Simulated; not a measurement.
# BaO3Ti, r2SCAN: a self-consistent calculation at fixed positions

Program: an electronic-structure code (development build), plane waves with its own PAW datasets. The cell matches entry 4124842 of the Crystallography Open Database, at 1.038 times its volume per atom.

## Input

Lengths are in Å, energies in eV and positions fractional. Keys for the starting density, mixing and convergence are left out.

```yaml
crystal:
  lattice:
    - [4.08435321, 0.0, 0.0]
    - [0.0, 4.08435321, 0.0]
    - [0.0, 0.0, 4.08435321]
  atoms:
    - { symbol: Ba, position: [0.0, 0.0, 0.0] }
    - { symbol: O, position: [0.5, 0.5, 0.0] }
    - { symbol: O, position: [0.0, 0.5, 0.5] }
    - { symbol: O, position: [0.5, 0.0, 0.5] }
    - { symbol: Ti, position: [0.5, 0.5, 0.5] }
kpoints:
  mp_grid: { grid: [5, 5, 5], shift: [0.0, 0.0, 0.0] }
magnetization:
  spin_polarized: false
scf:
  occupations: { method: fermi_dirac, width: 0.0272 }
  lower_state_search: "off"
hamiltonian:
  pseudopotentials: { kind: paw }
  xc: r2scan
basis:
  ecutwfc: 500
```

## Result

- Free energy: -10183.6379 eV per cell, -2036.7276 eV per atom (its zero depends on the PAW datasets)
- Energy extrapolated to zero smearing: -10183.6379 eV per cell
- Valence electrons: 40
- k-points at the start of the run: 10
- Spin: not polarised

Electrons near each atom are the smooth valence density's integral over a sphere (radii in Å: Ba 1.40, O 0.95, Ti 1.40). The spheres may overlap, only waves up to 11 Å⁻¹ are summed, and the values aren't ionic charges.

| Atom | Electrons |
|---|---|
| Ba 1 | 7.39 |
| O 2 | 5.70 |
| O 3 | 5.70 |
| O 4 | 5.70 |
| Ti 5 | 11.32 |

Long-wave Fourier components of the smooth valence density, as its integral over the cell times exp(-iG·r), in electrons:

| h k l | d, Å | Re | Im |
|---|---|---|---|
| 0 0 1 | 4.084 | -8.53 | 0.00 |
| 0 1 0 | 4.084 | -8.53 | 0.00 |
| 1 0 0 | 4.084 | -8.53 | 0.00 |
| 0 1 1 | 2.888 | 5.63 | 0.00 |
| 0 1 -1 | 2.888 | 5.63 | 0.00 |
| 1 0 1 | 2.888 | 5.63 | 0.00 |
| 1 0 -1 | 2.888 | 5.63 | 0.00 |
| 1 1 0 | 2.888 | 5.63 | 0.00 |
| 1 -1 0 | 2.888 | 5.63 | 0.00 |
| 1 1 1 | 2.358 | 7.34 | 0.00 |
| 1 1 -1 | 2.358 | 7.34 | 0.00 |
| 1 -1 1 | 2.358 | 7.34 | 0.00 |
| 1 -1 -1 | 2.358 | 7.34 | 0.00 |
| 0 0 2 | 2.042 | 15.3 | 0.00 |

This state isn't known to be the ground state.
